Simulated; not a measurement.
# Ba2Fe4S6, r2SCAN with spin-orbit coupling: a self-consistent calculation at fixed positions

Program: an electronic-structure code (development build), plane waves with its own PAW datasets. The cell is strained, with displaced atoms. It was generated, and needn't be a real material.

## Input

Lengths are in Å, energies in eV and positions fractional. Keys for the starting density, mixing and convergence are left out.

```yaml
crystal:
  lattice:
    - [4.731957, 5.455884, -0.002558]
    - [4.304984, -5.1216, -0.037667]
    - [0.024208, -0.016542, -5.078607]
  atoms:
    - { symbol: Ba, position: [0.677437, 0.308275, 0.754897] }
    - { symbol: Ba, position: [0.300549, 0.693925, 0.258405] }
    - { symbol: Fe, position: [0.848824, 0.845626, 0.003909] }
    - { symbol: Fe, position: [0.14704, 0.16012, 0.503265] }
    - { symbol: Fe, position: [0.141479, 0.143677, 0.989072] }
    - { symbol: Fe, position: [0.856558, 0.840333, 0.471639] }
    - { symbol: S, position: [0.588128, 0.824166, 0.744185] }
    - { symbol: S, position: [0.410854, 0.148496, 0.258345] }
    - { symbol: S, position: [0.830963, 0.57906, 0.238161] }
    - { symbol: S, position: [0.175891, 0.406496, 0.733085] }
    - { symbol: S, position: [0.125625, 0.883999, 0.763618] }
    - { symbol: S, position: [0.877906, 0.114922, 0.256283] }
kpoints:
  mp_grid: { grid: [3, 3, 4], shift: [0.0, 0.5, 0.0] }
magnetization:
  noncollinear: true
  spin_orbit: true
scf:
  occupations: { method: fermi_dirac }
hamiltonian:
  pseudopotentials: { kind: paw_fr }
  xc: r2scan
basis:
  ecutwfc: 500
```

## Result

- Free energy: -35283.7347 eV per cell, -2940.3112 eV per atom (its zero depends on the PAW datasets)
- Energy extrapolated to zero smearing: -35283.5976 eV per cell
- Valence electrons: 120
- k-points at the start of the run: 19
- Spin: spinor wavefunctions, with every site's spin moment under 0.01 μB

Electrons near each atom are the smooth valence density's integral over a sphere (radii in Å: Ba 1.40, Fe 1.40, S 1.32). The spheres may overlap, only waves up to 11 Å⁻¹ are summed, and the values aren't ionic charges.

| Atom | Electrons |
|---|---|
| Ba 1 | 7.32 |
| Ba 2 | 7.36 |
| Fe 3 | 16.28 |
| Fe 4 | 16.39 |
| Fe 5 | 16.31 |
| Fe 6 | 16.27 |
| S 7 | 5.36 |
| S 8 | 5.38 |
| S 9 | 5.60 |
| S 10 | 5.66 |
| S 11 | 5.67 |
| S 12 | 5.69 |

Long-wave Fourier components of the smooth valence density, as its integral over the cell times exp(-iG·r), in electrons:

| h k l | d, Å | Re | Im |
|---|---|---|---|
| 1 0 0 | 7.133 | 33.8 | -0.29 |
| 0 1 0 | 6.608 | 32.2 | 0.72 |
| 1 -1 0 | 5.277 | 47.9 | -1.17 |
| 0 0 1 | 5.078 | -0.30 | -1.64 |
| 1 1 0 | 4.508 | -11.8 | -0.56 |
| 1 0 1 | 4.142 | 1.73 | -0.24 |
| 1 0 -1 | 4.131 | -1.00 | 3.44 |
| 0 1 1 | 4.049 | 6.94 | -0.14 |
| 0 1 -1 | 4.004 | -3.61 | 2.23 |
| 1 -1 -1 | 3.672 | 1.44 | -1.16 |
| 1 -1 1 | 3.646 | -0.77 | -1.13 |
| 2 0 0 | 3.566 | -19.9 | -0.99 |
| 1 1 1 | 3.388 | 4.92 | 0.05 |
| 2 -1 0 | 3.367 | 37.3 | 1.04 |

A later search on this cell and these settings reached a lower state, so the state above isn't the ground state.
